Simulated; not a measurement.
# Au2Al4, PBE: a self-consistent calculation at fixed positions

Program: an electronic-structure code (development build), plane waves with its own PAW datasets. The cell is strained, with displaced atoms. It was generated, and needn't be a real material.

## Input

Lengths are in Å, energies in eV and positions fractional. Keys for the starting density, mixing and convergence are left out.

```yaml
crystal:
  lattice:
    - [-3.027582, 0.021662, 2.997621]
    - [3.064992, -0.031125, 3.035031]
    - [-0.052787, 6.058905, -0.009463]
  atoms:
    - { symbol: Au, position: [0.002189, 0.011331, 0.012025] }
    - { symbol: Au, position: [0.464856, 0.47009, 0.512307] }
    - { symbol: Al, position: [0.991625, 0.516938, 0.235631] }
    - { symbol: Al, position: [0.537245, 0.979945, 0.735231] }
    - { symbol: Al, position: [0.022841, 0.480539, 0.729223] }
    - { symbol: Al, position: [0.535435, 0.961811, 0.195369] }
kpoints:
  mp_grid: { grid: [4, 4, 3], shift: [0.5, 0.0, 0.0] }
magnetization:
  spin_polarized: false
scf:
  occupations: { method: fermi_dirac }
  lower_state_search: "off"
hamiltonian:
  pseudopotentials: { kind: paw }
  xc: pbe
basis:
  ecutwfc: 420
```

## Result

- Free energy: -28450.2504 eV per cell, -4741.7084 eV per atom (its zero depends on the PAW datasets)
- Energy extrapolated to zero smearing: -28450.2234 eV per cell
- Valence electrons: 50
- k-points at the start of the run: 24
- Spin: not polarised

Electrons near each atom are the smooth valence density's integral over a sphere (radii in Å: Au 1.40, Al 1.40). The spheres may overlap, only waves up to 11 Å⁻¹ are summed, and the values aren't ionic charges.

| Atom | Electrons |
|---|---|
| Au 1 | 18.26 |
| Au 2 | 18.17 |
| Al 3 | 2.17 |
| Al 4 | 2.16 |
| Al 5 | 2.28 |
| Al 6 | 2.33 |

Long-wave Fourier components of the smooth valence density, as its integral over the cell times exp(-iG·r), in electrons:

| h k l | d, Å | Re | Im |
|---|---|---|---|
| 0 0 1 | 6.058 | 0.40 | 0.13 |
| 0 1 0 | 4.313 | 0.19 | -3.39 |
| 1 0 0 | 4.260 | 0.41 | -2.98 |
| 0 1 -1 | 3.538 | 26.0 | 3.59 |
| 1 0 1 | 3.501 | 26.1 | 0.73 |
| 0 1 1 | 3.490 | 26.6 | -0.38 |
| 1 0 -1 | 3.469 | 25.2 | 4.90 |
| 1 -1 0 | 3.046 | 21.7 | 1.59 |
| 0 0 2 | 3.029 | 21.4 | -4.32 |
| 1 1 0 | 3.016 | 20.5 | 3.80 |
| 1 -1 1 | 2.740 | -0.17 | 0.27 |
| 1 1 -1 | 2.703 | 1.19 | -4.99 |
| 1 -1 -1 | 2.703 | 0.01 | 0.29 |
| 1 1 1 | 2.697 | 0.33 | -5.08 |

This state isn't known to be the ground state.
